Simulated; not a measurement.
# GdCuGa3Si, PBE: a self-consistent calculation at fixed positions

Program: an electronic-structure code (development build), plane waves with its own PAW datasets. The cell is a crystal's, with a point defect. It was generated, and needn't be a real material.

## Input

Lengths are in Å, energies in eV and positions fractional. Keys for the starting density, mixing and convergence are left out.

```yaml
crystal:
  lattice:
    - [-0.05489, 4.157259, -0.010433]
    - [4.206181, -0.05489, 0.016859]
    - [2.05409, 2.064524, -5.462731]
  atoms:
    - { symbol: Gd, position: [0.135397, 0.116454, 0.761423] }
    - { symbol: Cu, position: [0.463087, 0.490993, 0.990321] }
    - { symbol: Ga, position: [0.847223, 0.311155, 0.285772] }
    - { symbol: Ga, position: [0.383871, 0.878019, 0.245949] }
    - { symbol: Ga, position: [0.728234, 0.755869, 0.517242] }
    - { symbol: Si, position: [0.392715, 0.341055, 0.332696] }
kpoints:
  mp_grid: { grid: [5, 5, 4], shift: [0.0, 0.5, 0.5] }
magnetization:
  spin_polarized: false
scf:
  occupations: { method: fermi_dirac }
  lower_state_search: "off"
hamiltonian:
  pseudopotentials: { kind: paw }
  xc: pbe
basis:
  ecutwfc: 420
```

## Result

- Free energy: -27929.1856 eV per cell, -4654.8643 eV per atom (its zero depends on the PAW datasets)
- Energy extrapolated to zero smearing: -27928.7847 eV per cell
- Valence electrons: 80
- k-points at the start of the run: 50
- Spin: not polarised

Electrons near each atom are the smooth valence density's integral over a sphere (radii in Å: Gd 1.40, Cu 1.40, Ga 1.40, Si 1.40). The spheres may overlap, only waves up to 11 Å⁻¹ are summed, and the values aren't ionic charges.

| Atom | Electrons |
|---|---|
| Gd 1 | 16.06 |
| Cu 2 | 19.11 |
| Ga 3 | 13.02 |
| Ga 4 | 12.74 |
| Ga 5 | 12.40 |
| Si 6 | 5.61 |

Long-wave Fourier components of the smooth valence density, as its integral over the cell times exp(-iG·r), in electrons:

| h k l | d, Å | Re | Im |
|---|---|---|---|
| 0 0 1 | 5.466 | 3.32 | -7.85 |
| 0 1 0 | 3.935 | -3.73 | -3.29 |
| 0 1 1 | 3.914 | -10.4 | -2.77 |
| 1 0 1 | 3.891 | -5.39 | -5.41 |
| 1 0 0 | 3.879 | -12.0 | -2.75 |
| 1 -1 0 | 2.995 | 16.9 | 4.83 |
| 1 1 1 | 2.918 | 16.4 | 0.83 |
| 0 1 -1 | 2.764 | -15.8 | -11.3 |
| 1 0 2 | 2.746 | -18.3 | 13.4 |
| 0 1 2 | 2.743 | -16.4 | 12.8 |
| 1 0 -1 | 2.733 | -20.1 | -21.2 |
| 0 0 2 | 2.733 | -4.08 | 5.17 |
| 1 -1 1 | 2.637 | 9.71 | 27.3 |
| 1 -1 -1 | 2.617 | 4.29 | -26.0 |

This state isn't known to be the ground state.
